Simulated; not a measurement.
# Tl2Cr2Ge6, r2SCAN +U: a self-consistent calculation at fixed positions

Program: an electronic-structure code (development build), plane waves with its own PAW datasets. The cell is a known structure type with other elements put in, at an estimated volume. It was generated, and needn't be a real material.

## Input

Lengths are in Å, energies in eV and positions fractional. Keys for the starting density, mixing and convergence are left out.

```yaml
crystal:
  lattice:
    - [3.088149, 5.348827, 0.0]
    - [-3.088149, 5.348827, 0.0]
    - [0.0, 0.0, 5.743587]
  atoms:
    - { symbol: Tl, position: [0.3333, 0.3334, 0.75] }
    - { symbol: Tl, position: [0.6666, 0.6667, 0.25] }
    - { symbol: Cr, position: [0.0, 0.0, 0.0] }
    - { symbol: Cr, position: [0.0, 0.0, 0.5] }
    - { symbol: Ge, position: [0.19335, 0.19335, 0.25] }
    - { symbol: Ge, position: [0.80665, 0.3867, 0.75] }
    - { symbol: Ge, position: [0.6133, 0.19335, 0.25] }
    - { symbol: Ge, position: [0.80665, 0.80665, 0.75] }
    - { symbol: Ge, position: [0.19335, 0.6133, 0.25] }
    - { symbol: Ge, position: [0.3867, 0.80665, 0.75] }
kpoints:
  mp_grid: { grid: [4, 4, 3], shift: [0.0, 0.0, 0.0] }
magnetization:
  spin_polarized: false
scf:
  occupations: { method: tetrahedron }
  lower_state_search: "off"
hamiltonian:
  pseudopotentials: { kind: paw }
  xc: r2scan
  hubbard:
    projectors: all-electron-ortho-atomic
    sites: [{ species: Cr, l: d, u_eff: 6.05 }]
basis:
  ecutwfc: 500
```

## Result

- Free energy: -55484.2991 eV per cell, -5548.4299 eV per atom (its zero depends on the PAW datasets)
- Valence electrons: 138
- k-points at the start of the run: 14
- Spin: not polarised

Electrons near each atom are the smooth valence density's integral over a sphere (radii in Å: Tl 1.40, Cr 1.40, Ge 1.40). The spheres may overlap, only waves up to 11 Å⁻¹ are summed, and the values aren't ionic charges.

| Atom | Electrons |
|---|---|
| Tl 1 | 11.34 |
| Tl 2 | 11.34 |
| Cr 3 | 13.55 |
| Cr 4 | 13.55 |
| Ge 5 | 13.00 |
| Ge 6 | 13.00 |
| Ge 7 | 13.00 |
| Ge 8 | 13.00 |
| Ge 9 | 13.00 |
| Ge 10 | 13.00 |

Eigenvalues of the Hubbard occupation matrices (for one spin):

- Cr 3 3d: 0.07 0.07 0.78 0.78 0.83
- Cr 4 3d: 0.07 0.07 0.78 0.78 0.83

Long-wave Fourier components of the smooth valence density, as its integral over the cell times exp(-iG·r), in electrons:

| h k l | d, Å | Re | Im |
|---|---|---|---|
| 0 1 0 | 5.349 | 12.4 | 0.00 |
| 1 0 0 | 5.349 | 12.4 | 0.00 |
| 1 1 0 | 5.349 | 12.4 | 0.00 |
| 0 1 1 | 3.914 | -11.8 | 0.00 |
| 0 1 -1 | 3.914 | 11.8 | 0.00 |
| 1 0 1 | 3.914 | -11.8 | 0.00 |
| 1 0 -1 | 3.914 | 11.8 | 0.00 |
| 1 1 1 | 3.914 | 11.8 | 0.00 |
| 1 1 -1 | 3.914 | -11.8 | 0.00 |
| 1 -1 0 | 3.088 | 18.7 | 0.01 |
| 1 2 0 | 3.088 | 18.7 | 0.00 |
| 2 1 0 | 3.088 | 18.7 | 0.00 |
| 0 0 2 | 2.872 | -51.4 | 0.00 |
| 0 2 0 | 2.674 | -13.2 | 0.00 |

A later search on this cell and these settings reached a lower state, so the state above isn't the ground state.
